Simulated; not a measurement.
# YbGe2Au2, PBE: a self-consistent calculation at fixed positions

Program: an electronic-structure code (development build), plane waves with its own PAW datasets. The cell is a known structure type with other elements put in, then strained and with its atoms displaced. It was generated, and needn't be a real material.

## Input

Lengths are in Å, energies in eV and positions fractional. Keys for the starting density, mixing and convergence are left out.

```yaml
crystal:
  lattice:
    - [-0.032148, 4.35484, 0.008349]
    - [4.328363, -0.032148, 0.004948]
    - [2.14218, 2.151345, -5.20537]
  atoms:
    - { symbol: Yb, position: [0.988283, 0.008081, 0.019135] }
    - { symbol: Ge, position: [0.391167, 0.397494, 0.224125] }
    - { symbol: Ge, position: [0.626908, 0.605442, 0.768011] }
    - { symbol: Au, position: [0.724068, 0.255564, 0.492391] }
    - { symbol: Au, position: [0.294603, 0.780603, 0.506509] }
kpoints:
  mp_grid: { grid: [5, 5, 4], shift: [0.5, 0.0, 0.5] }
magnetization:
  spin_polarized: false
scf:
  occupations: { method: fermi_dirac }
  lower_state_search: "off"
hamiltonian:
  pseudopotentials: { kind: paw }
  xc: pbe
basis:
  ecutwfc: 420
```

## Result

- Free energy: -48685.4121 eV per cell, -9737.0824 eV per atom (its zero depends on the PAW datasets)
- Energy extrapolated to zero smearing: -48685.3483 eV per cell
- Valence electrons: 90
- k-points at the start of the run: 50
- Spin: not polarised

Electrons near each atom are the smooth valence density's integral over a sphere (radii in Å: Yb 1.40, Ge 1.40, Au 1.40). The spheres may overlap, only waves up to 11 Å⁻¹ are summed, and the values aren't ionic charges.

| Atom | Electrons |
|---|---|
| Yb 1 | 21.98 |
| Ge 2 | 13.23 |
| Ge 3 | 13.23 |
| Au 4 | 18.04 |
| Au 5 | 18.04 |

Long-wave Fourier components of the smooth valence density, as its integral over the cell times exp(-iG·r), in electrons:

| h k l | d, Å | Re | Im |
|---|---|---|---|
| 0 0 1 | 5.212 | -8.15 | -2.51 |
| 1 0 0 | 4.024 | -3.82 | 2.71 |
| 1 0 1 | 4.013 | 9.29 | -0.74 |
| 0 1 0 | 4.000 | 3.44 | -1.05 |
| 0 1 1 | 3.994 | -0.69 | -3.08 |
| 1 -1 0 | 3.093 | 12.4 | -0.16 |
| 1 1 1 | 3.047 | 13.9 | 1.36 |
| 1 0 -1 | 2.721 | 29.1 | 1.91 |
| 0 1 -1 | 2.713 | 23.6 | 0.85 |
| 1 0 2 | 2.711 | 18.2 | -2.30 |
| 0 1 2 | 2.706 | 29.1 | -4.38 |
| 1 -1 -1 | 2.661 | 36.3 | 4.69 |
| 1 -1 1 | 2.658 | 39.6 | 1.17 |
| 1 1 0 | 2.636 | 37.6 | -3.24 |

This state isn't known to be the ground state.
